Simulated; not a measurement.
# Ti2O2Cl2, PBE0: a self-consistent calculation at fixed positions

Program: an electronic-structure code (development build), plane waves with its own PAW datasets. The cell is a known structure type with other elements put in, at an estimated volume. It was generated, and needn't be a real material.

## Input

Lengths are in Å, energies in eV and positions fractional. Keys for the starting density, mixing and convergence are left out.

```yaml
crystal:
  lattice:
    - [3.672539, 0.0, 0.0]
    - [0.0, 3.381607, 0.0]
    - [0.0, 0.0, 8.271214]
  atoms:
    - { symbol: Ti, position: [0.25, 0.75, 0.1108], spin: 1.0 }
    - { symbol: Ti, position: [0.75, 0.25, 0.8892], spin: 1.0 }
    - { symbol: O, position: [0.25, 0.25, 0.945] }
    - { symbol: O, position: [0.75, 0.75, 0.055] }
    - { symbol: Cl, position: [0.25, 0.25, 0.328] }
    - { symbol: Cl, position: [0.75, 0.75, 0.672] }
kpoints:
  mp_grid: { grid: [5, 5, 2], shift: [0, 0, 0] }
magnetization:
  spin_polarized: true
scf:
  occupations: { method: fermi_dirac }
hamiltonian:
  pseudopotentials: { kind: paw }
  xc: pbe0
basis:
  ecutwfc: 420
```

## Result

- Free energy: -8304.0326 eV per cell, -1384.0054 eV per atom (its zero depends on the PAW datasets)
- Energy extrapolated to zero smearing: -8304.0326 eV per cell
- Valence electrons: 50
- k-points at the start of the run: 18
- Spin: collinear
- Total spin moment of the cell: about 2.0 μB

Electrons near each atom are the smooth valence density's integral over a sphere (radii in Å: Ti 1.40, O 0.95, Cl 1.28). The spheres may overlap, only waves up to 11 Å⁻¹ are summed, and the values aren't ionic charges. The spin moments are the program's own, from other spheres that don't overlap.

| Atom | Electrons | Spin moment, μB |
|---|---|---|
| Ti 1 | 11.45 | 0.67 |
| Ti 2 | 11.45 | 0.67 |
| O 3 | 5.87 | 0.00 |
| O 4 | 5.87 | 0.00 |
| Cl 5 | 6.26 | 0.01 |
| Cl 6 | 6.26 | 0.01 |

Long-wave Fourier components of the smooth valence density, as its integral over the cell times exp(-iG·r), in electrons:

| h k l | d, Å | Re | Im |
|---|---|---|---|
| 0 0 1 | 8.271 | 21.6 | 0.00 |
| 0 0 2 | 4.136 | 5.66 | 0.00 |
| 1 0 1 | 3.357 | -13.9 | 0.00 |
| 1 0 -1 | 3.357 | 13.9 | 0.00 |
| 0 1 1 | 3.130 | 5.97 | 0.00 |
| 0 1 -1 | 3.130 | -5.97 | 0.00 |
| 0 0 3 | 2.757 | 3.92 | 0.00 |
| 1 0 2 | 2.746 | -2.87 | 0.00 |
| 1 0 -2 | 2.746 | 2.87 | 0.00 |
| 0 1 2 | 2.618 | 22.5 | 0.00 |
| 0 1 -2 | 2.618 | -22.5 | 0.00 |
| 1 1 0 | 2.488 | -0.57 | 0.00 |
| 1 -1 0 | 2.488 | 0.57 | 0.00 |
| 1 1 1 | 2.382 | 4.07 | 0.00 |

This state isn't known to be the ground state. A hybrid can settle in a wrong state on a partly filled d or f shell, so these values are doubtful.
